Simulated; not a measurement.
# Mo2N4, a composed functional: a self-consistent calculation at fixed positions

Program: an electronic-structure code (development build), plane waves with its own PAW datasets. The cell is a known structure type with other elements put in, then strained and with its atoms displaced. It was generated, and needn't be a real material.

## Input

Lengths are in Å, energies in eV and positions fractional. Keys for the starting density, mixing and convergence are left out.

```yaml
crystal:
  lattice:
    - [-2.222888, 2.264595, 2.67846]
    - [2.193127, -2.227662, 2.620885]
    - [2.269067, 2.273842, -2.646577]
  atoms:
    - { symbol: Mo, position: [0.205125, 0.199484, 0.963213] }
    - { symbol: Mo, position: [0.731118, 0.76118, 0.016014] }
    - { symbol: "N", position: [0.110056, 0.588588, 0.71349] }
    - { symbol: "N", position: [0.579787, 0.906044, 0.508782] }
    - { symbol: "N", position: [0.847426, 0.382692, 0.261307] }
    - { symbol: "N", position: [0.435714, 0.111422, 0.541034] }
kpoints:
  mp_grid: { grid: [5, 5, 6], shift: [0.0, 0.5, 0.0] }
magnetization:
  spin_polarized: false
scf:
  occupations: { method: fermi_dirac }
  lower_state_search: "off"
hamiltonian:
  pseudopotentials: { kind: paw }
  xc: { exchange: { slater: 0.72, rpw86: 0.28 }, correlation: lyp }
basis:
  ecutwfc: 420
```

## Result

- Free energy: -11193.0271 eV per cell, -1865.5045 eV per atom (its zero depends on the PAW datasets)
- Energy extrapolated to zero smearing: -11192.9760 eV per cell
- Valence electrons: 48
- k-points at the start of the run: 76
- Spin: not polarised

Electrons near each atom are the smooth valence density's integral over a sphere (radii in Å: Mo 1.40, N 1.02). The spheres may overlap, only waves up to 11 Å⁻¹ are summed, and the values aren't ionic charges.

| Atom | Electrons |
|---|---|
| Mo 1 | 12.98 |
| Mo 2 | 12.99 |
| N 3 | 5.10 |
| N 4 | 5.96 |
| N 5 | 5.10 |
| N 6 | 5.94 |

Long-wave Fourier components of the smooth valence density, as its integral over the cell times exp(-iG·r), in electrons:

| h k l | d, Å | Re | Im |
|---|---|---|---|
| 1 0 0 | 3.471 | -0.23 | 1.25 |
| 1 0 -1 | 3.432 | -1.35 | 0.13 |
| 0 1 -1 | 3.423 | -0.47 | -0.53 |
| 0 1 0 | 3.393 | 3.33 | -0.42 |
| 0 0 1 | 3.215 | 8.39 | 2.07 |
| 1 -1 0 | 3.149 | 6.31 | 0.92 |
| 1 1 -1 | 2.649 | -1.06 | -2.27 |
| 1 -1 1 | 2.269 | 13.0 | 1.11 |
| 1 -1 -1 | 2.231 | 13.2 | 0.32 |
| 1 1 0 | 2.046 | -12.7 | -2.41 |
| 2 0 -1 | 2.046 | -14.7 | -3.87 |
| 1 1 -2 | 2.043 | -13.8 | -2.66 |
| 0 2 -1 | 2.010 | -13.9 | -2.02 |
| 1 0 1 | 1.908 | 7.99 | 0.35 |

This state isn't known to be the ground state.
